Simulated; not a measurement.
# OsO2K2Cl4Rb2I2, a composed functional: a self-consistent calculation at fixed positions

Program: an electronic-structure code (development build), plane waves with its own PAW datasets. The cell is a stack of two films. It was generated, and needn't be a real material.

## Input

Lengths are in Å, energies in eV and positions fractional. Keys for the starting density, mixing and convergence are left out.

```yaml
crystal:
  lattice:
    - [5.632417, 0.210596, 0.048257]
    - [-0.630868, -6.946462, 0.192992]
    - [0.087909, -0.303459, 10.561197]
  atoms:
    - { symbol: Os, position: [0.585805, 0.248276, 0.3623] }
    - { symbol: O, position: [0.804453, 0.458904, 0.374082] }
    - { symbol: O, position: [0.358828, 0.025819, 0.38296] }
    - { symbol: K, position: [0.054248, 0.283708, 0.138643] }
    - { symbol: K, position: [0.584905, 0.772681, 0.144663] }
    - { symbol: Cl, position: [0.091663, 0.753525, 0.123689] }
    - { symbol: Cl, position: [0.358612, 0.496447, 0.383295] }
    - { symbol: Cl, position: [0.609292, 0.285212, 0.127752] }
    - { symbol: Cl, position: [0.807072, 0.046578, 0.372427] }
    - { symbol: Rb, position: [0.957605, 0.948253, 0.658256] }
    - { symbol: Rb, position: [0.422804, 0.410132, 0.881075] }
    - { symbol: I, position: [0.972886, 0.436699, 0.662681] }
    - { symbol: I, position: [0.466464, 0.924771, 0.870999] }
kpoints:
  mp_grid: { grid: [3, 3, 2], shift: [0.0, 0.0, 0.5] }
magnetization:
  spin_polarized: false
scf:
  occupations: { method: fermi_dirac, width: 0.1111 }
  lower_state_search: "off"
hamiltonian:
  pseudopotentials: { kind: paw }
  xc: { exchange: r2scan, correlation: pbe }
basis:
  ecutwfc: 500
```

## Result

- Free energy: -41570.9769 eV per cell, -3197.7675 eV per atom (its zero depends on the PAW datasets)
- Energy extrapolated to zero smearing: -41570.8900 eV per cell
- Valence electrons: 126
- k-points at the start of the run: 9
- Spin: not polarised

Electrons near each atom are the smooth valence density's integral over a sphere (radii in Å: Os 1.40, O 0.95, K 1.40, Cl 1.28, Rb 1.40, I 1.40). The spheres may overlap, only waves up to 11 Å⁻¹ are summed, and the values aren't ionic charges.

| Atom | Electrons |
|---|---|
| Os 1 | 15.64 |
| O 2 | 5.59 |
| O 3 | 5.55 |
| K 4 | 7.90 |
| K 5 | 7.89 |
| Cl 6 | 6.26 |
| Cl 7 | 6.33 |
| Cl 8 | 6.30 |
| Cl 9 | 6.70 |
| Rb 10 | 7.48 |
| Rb 11 | 7.49 |
| I 12 | 15.12 |
| I 13 | 15.17 |

Long-wave Fourier components of the smooth valence density, as its integral over the cell times exp(-iG·r), in electrons:

| h k l | d, Å | Re | Im |
|---|---|---|---|
| 0 0 1 | 10.547 | -3.70 | -13.2 |
| 0 1 0 | 6.909 | -1.48 | -18.2 |
| 0 1 1 | 5.939 | -4.75 | 16.2 |
| 0 1 -1 | 5.632 | 18.9 | 14.7 |
| 1 0 0 | 5.589 | -12.6 | 8.14 |
| 0 0 2 | 5.273 | -13.8 | 11.8 |
| 1 0 1 | 4.986 | -5.26 | 2.32 |
| 1 0 -1 | 4.892 | -22.0 | -22.9 |
| 1 -1 0 | 4.647 | -23.9 | -0.76 |
| 0 1 2 | 4.314 | 12.2 | 16.4 |
| 1 -1 -1 | 4.284 | 11.2 | 12.6 |
| 1 -1 1 | 4.222 | -5.71 | 4.38 |
| 1 1 0 | 4.096 | -6.23 | -0.90 |
| 0 1 -2 | 4.079 | -7.38 | -10.8 |

This state isn't known to be the ground state.
